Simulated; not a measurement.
# Ag7Pb6, r2SCAN: a self-consistent calculation at fixed positions

Program: an electronic-structure code (development build), plane waves with its own PAW datasets. The cell is a known structure type with other elements put in, then strained and with its atoms displaced. It was generated, and needn't be a real material.

## Input

Lengths are in Å, energies in eV and positions fractional. Keys for the starting density, mixing and convergence are left out.

```yaml
crystal:
  lattice:
    - [3.033006, 4.885446, 0.12262]
    - [-3.081202, 4.913271, 0.096476]
    - [0.062942, -3.039432, 10.864931]
  atoms:
    - { symbol: Ag, position: [0.123066, 0.086008, 0.773719] }
    - { symbol: Ag, position: [0.563172, 0.102468, 0.753291] }
    - { symbol: Ag, position: [0.113396, 0.621368, 0.782107] }
    - { symbol: Ag, position: [0.398046, 0.904861, 0.241467] }
    - { symbol: Ag, position: [0.929415, 0.931084, 0.247675] }
    - { symbol: Ag, position: [0.930721, 0.388401, 0.223358] }
    - { symbol: Pb, position: [0.183337, 0.174206, 0.487599] }
    - { symbol: Pb, position: [0.852376, 0.824197, 0.521157] }
    - { symbol: Ag, position: [0.949895, 0.024038, 0.991992] }
    - { symbol: Pb, position: [0.445991, 0.467127, 0.334158] }
    - { symbol: Pb, position: [0.53588, 0.535012, 0.645325] }
    - { symbol: Pb, position: [0.329964, 0.324437, 0.051391] }
    - { symbol: Pb, position: [0.661445, 0.624111, 0.941452] }
kpoints:
  mp_grid: { grid: [4, 4, 2], shift: [0.5, 0.5, 0.5] }
magnetization:
  spin_polarized: false
scf:
  occupations: { method: fermi_dirac }
  lower_state_search: "off"
hamiltonian:
  pseudopotentials: { kind: paw }
  xc: r2scan
basis:
  ecutwfc: 500
```

## Result

- Free energy: -124750.9562 eV per cell, -9596.2274 eV per atom (its zero depends on the PAW datasets)
- Energy extrapolated to zero smearing: -124750.8814 eV per cell
- Valence electrons: 217
- k-points at the start of the run: 16
- Spin: not polarised

Electrons near each atom are the smooth valence density's integral over a sphere (radii in Å: Ag 1.40, Pb 1.40). The spheres may overlap, only waves up to 11 Å⁻¹ are summed, and the values aren't ionic charges.

| Atom | Electrons |
|---|---|
| Ag 1 | 18.03 |
| Ag 2 | 18.02 |
| Ag 3 | 18.01 |
| Ag 4 | 18.03 |
| Ag 5 | 18.03 |
| Ag 6 | 18.01 |
| Pb 7 | 11.95 |
| Pb 8 | 11.94 |
| Ag 9 | 17.95 |
| Pb 10 | 12.01 |
| Pb 11 | 11.98 |
| Pb 12 | 11.93 |
| Pb 13 | 11.91 |

Long-wave Fourier components of the smooth valence density, as its integral over the cell times exp(-iG·r), in electrons:

| h k l | d, Å | Re | Im |
|---|---|---|---|
| 0 0 1 | 10.930 | 13.3 | 0.96 |
| 0 0 2 | 5.465 | -49.1 | 4.54 |
| 0 1 0 | 5.157 | 23.1 | -5.77 |
| 1 0 0 | 5.124 | 19.9 | -9.34 |
| 0 1 -1 | 4.942 | 3.97 | -5.13 |
| 1 0 -1 | 4.883 | 5.85 | 9.44 |
| 1 1 -1 | 4.812 | 26.1 | 0.71 |
| 1 1 0 | 4.748 | 7.50 | 0.09 |
| 1 0 1 | 4.430 | 17.4 | -2.93 |
| 0 1 1 | 4.427 | 6.42 | -4.91 |
| 1 1 -2 | 4.126 | 0.81 | -0.90 |
| 0 1 -2 | 4.048 | -2.05 | -4.51 |
| 1 1 1 | 4.007 | -10.2 | -3.92 |
| 1 0 -2 | 3.998 | -3.62 | 8.93 |

This state isn't known to be the ground state.
